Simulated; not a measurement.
# F11Hf2VNa, r2SCAN: a self-consistent calculation at fixed positions

Program: an electronic-structure code (development build), plane waves with its own PAW datasets. The cell is a slab in vacuum. It was generated, and needn't be a real material.

## Input

Lengths are in Å, energies in eV and positions fractional. Keys for the starting density, mixing and convergence are left out.

```yaml
crystal:
  lattice:
    - [6.546837, 0.0, 0.0]
    - [0.30074, -7.579257, 0.0]
    - [0.0, 0.0, 19.09161001]
  atoms:
    - { symbol: F, position: [0.860039, 0.081187, 0.55477825] }
    - { symbol: F, position: [0.369851, 0.293761, 0.55029766] }
    - { symbol: Hf, position: [0.370202, 0.859798, 0.45109131] }
    - { symbol: Hf, position: [0.372463, 0.29775, 0.45106783] }
    - { symbol: V, position: [0.881103, 0.574875, 0.45116932] }
    - { symbol: F, position: [0.354493, 0.557691, 0.45036831] }
    - { symbol: F, position: [0.088411, 0.780875, 0.46225422] }
    - { symbol: F, position: [0.083347, 0.363988, 0.45476503] }
    - { symbol: F, position: [0.668016, 0.347388, 0.44522175] }
    - { symbol: F, position: [0.677267, 0.752125, 0.45948299] }
    - { symbol: F, position: [0.193076, 0.069649, 0.4584874] }
    - { symbol: F, position: [0.524983, 0.065396, 0.45263713] }
    - { symbol: Na, position: [0.867188, 0.060277, 0.44873946] }
    - { symbol: F, position: [0.842693, 0.541347, 0.55105924] }
    - { symbol: F, position: [0.376026, 0.845144, 0.55436727] }
kpoints:
  mp_grid: { grid: [3, 3, 1], shift: [0.5, 0.5, 0.0] }
magnetization:
  spin_polarized: false
scf:
  occupations: { method: fermi_dirac }
  lower_state_search: "off"
hamiltonian:
  pseudopotentials: { kind: paw }
  xc: r2scan
efield:
  axis: 3
  dipole_correction: true
basis:
  ecutwfc: 500
```

## Result

- Free energy: -44788.7111 eV per cell, -2985.9141 eV per atom (its zero depends on the PAW datasets)
- Energy extrapolated to zero smearing: -44788.4729 eV per cell
- Valence electrons: 151
- k-points at the start of the run: 5
- Spin: not polarised

Electrons near each atom are the smooth valence density's integral over a sphere (radii in Å: F 0.96, Hf 1.40, V 1.40, Na 1.40). The spheres may overlap, only waves up to 11 Å⁻¹ are summed, and the values aren't ionic charges.

| Atom | Electrons |
|---|---|
| F 1 | 6.61 |
| F 2 | 6.71 |
| Hf 3 | 24.54 |
| Hf 4 | 24.73 |
| V 5 | 12.26 |
| F 6 | 6.81 |
| F 7 | 6.79 |
| F 8 | 6.83 |
| F 9 | 6.78 |
| F 10 | 6.79 |
| F 11 | 6.87 |
| F 12 | 6.92 |
| Na 13 | 8.52 |
| F 14 | 6.60 |
| F 15 | 6.67 |

Long-wave Fourier components of the smooth valence density, as its integral over the cell times exp(-iG·r), in electrons:

| h k l | d, Å | Re | Im |
|---|---|---|---|
| 0 0 1 | 19.092 | -143 | -26.3 |
| 0 0 2 | 9.546 | 119 | 48.6 |
| 0 1 0 | 7.579 | 5.94 | -5.13 |
| 0 1 1 | 7.044 | -6.37 | 4.42 |
| 0 1 -1 | 7.044 | -4.90 | 4.92 |
| 1 0 0 | 6.542 | -22.5 | -23.9 |
| 0 0 3 | 6.364 | -84.5 | -64.4 |
| 1 0 1 | 6.189 | 13.5 | 29.2 |
| 1 0 -1 | 6.189 | 28.6 | 16.2 |
| 0 1 2 | 5.936 | 6.13 | -2.80 |
| 0 1 -2 | 5.936 | 3.50 | -3.93 |
| 1 0 2 | 5.396 | -3.08 | -31.4 |
| 1 0 -2 | 5.396 | -31.1 | -7.43 |
| 1 1 0 | 5.052 | -13.1 | -5.17 |

This state isn't known to be the ground state.
